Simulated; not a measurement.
# CsCd4Se3, a composed functional: a self-consistent calculation at fixed positions

Program: an electronic-structure code (development build), plane waves with its own PAW datasets. The cell is a known structure type with other elements put in, then strained and with its atoms displaced. It was generated, and needn't be a real material.

## Input

Lengths are in Å, energies in eV and positions fractional. Keys for the starting density, mixing and convergence are left out.

```yaml
crystal:
  lattice:
    - [4.492127, -0.065913, 0.019466]
    - [-0.065913, 4.558323, 0.046919]
    - [0.046673, 0.112495, 10.663153]
  atoms:
    - { symbol: Cs, position: [0.952982, 0.007492, 0.506852] }
    - { symbol: Cd, position: [0.975527, 0.465972, 0.152292] }
    - { symbol: Cd, position: [0.443757, 0.011906, 0.165366] }
    - { symbol: Cd, position: [0.006711, 0.414532, 0.857802] }
    - { symbol: Cd, position: [0.441358, 0.043996, 0.852373] }
    - { symbol: Se, position: [0.421866, 0.492313, 0.308193] }
    - { symbol: Se, position: [0.480745, 0.538832, 0.696816] }
    - { symbol: Se, position: [0.979404, 0.960362, 0.996998] }
kpoints:
  mp_grid: { grid: [3, 3, 1], shift: [0, 0, 0] }
magnetization:
  spin_polarized: false
scf:
  occupations: { method: fermi_dirac, width: 0.1429 }
hamiltonian:
  pseudopotentials: { kind: paw }
  xc: { preset: r2scan0, exx: 0.282 }
basis:
  ecutwfc: 500
```

## Result

The hybrid ran on the mesh above. Its free energy and density were then corrected to a 4×4×2 mesh, by adding the change that an r2SCAN run showed between the two meshes.

- Free energy: -55191.6967 eV per cell, -6898.9621 eV per atom (its zero depends on the PAW datasets)
- Valence electrons: 137
- k-points at the start of the run: 5
- Spin: not polarised

Electrons near each atom are the smooth valence density's integral over a sphere (radii in Å: Cs 1.40, Cd 1.40, Se 1.40). The spheres may overlap, only waves up to 11 Å⁻¹ are summed, and the values aren't ionic charges.

| Atom | Electrons |
|---|---|
| Cs 1 | 6.68 |
| Cd 2 | 18.74 |
| Cd 3 | 18.73 |
| Cd 4 | 18.81 |
| Cd 5 | 18.79 |
| Se 6 | 15.06 |
| Se 7 | 15.00 |
| Se 8 | 15.17 |

Long-wave Fourier components of the smooth valence density, as its integral over the cell times exp(-iG·r), in electrons:

| h k l | d, Å | Re | Im |
|---|---|---|---|
| 0 0 1 | 10.661 | 41.2 | -1.13 |
| 0 0 2 | 5.330 | -24.3 | 2.73 |
| 0 1 0 | 4.556 | -6.20 | -12.1 |
| 1 0 0 | 4.491 | -4.97 | -14.4 |
| 0 1 1 | 4.222 | 18.7 | -6.46 |
| 0 1 -1 | 4.158 | 13.7 | -8.99 |
| 1 0 1 | 4.152 | 17.1 | -2.76 |
| 1 0 -1 | 4.125 | 20.9 | -1.75 |
| 0 0 3 | 3.554 | -27.5 | 7.67 |
| 0 1 2 | 3.500 | 39.2 | 6.51 |
| 1 0 2 | 3.450 | 41.2 | 11.2 |
| 0 1 -2 | 3.428 | 20.1 | 3.89 |
| 1 0 -2 | 3.419 | 28.5 | 11.1 |
| 1 -1 0 | 3.246 | -14.4 | 3.06 |

This state isn't known to be the ground state.
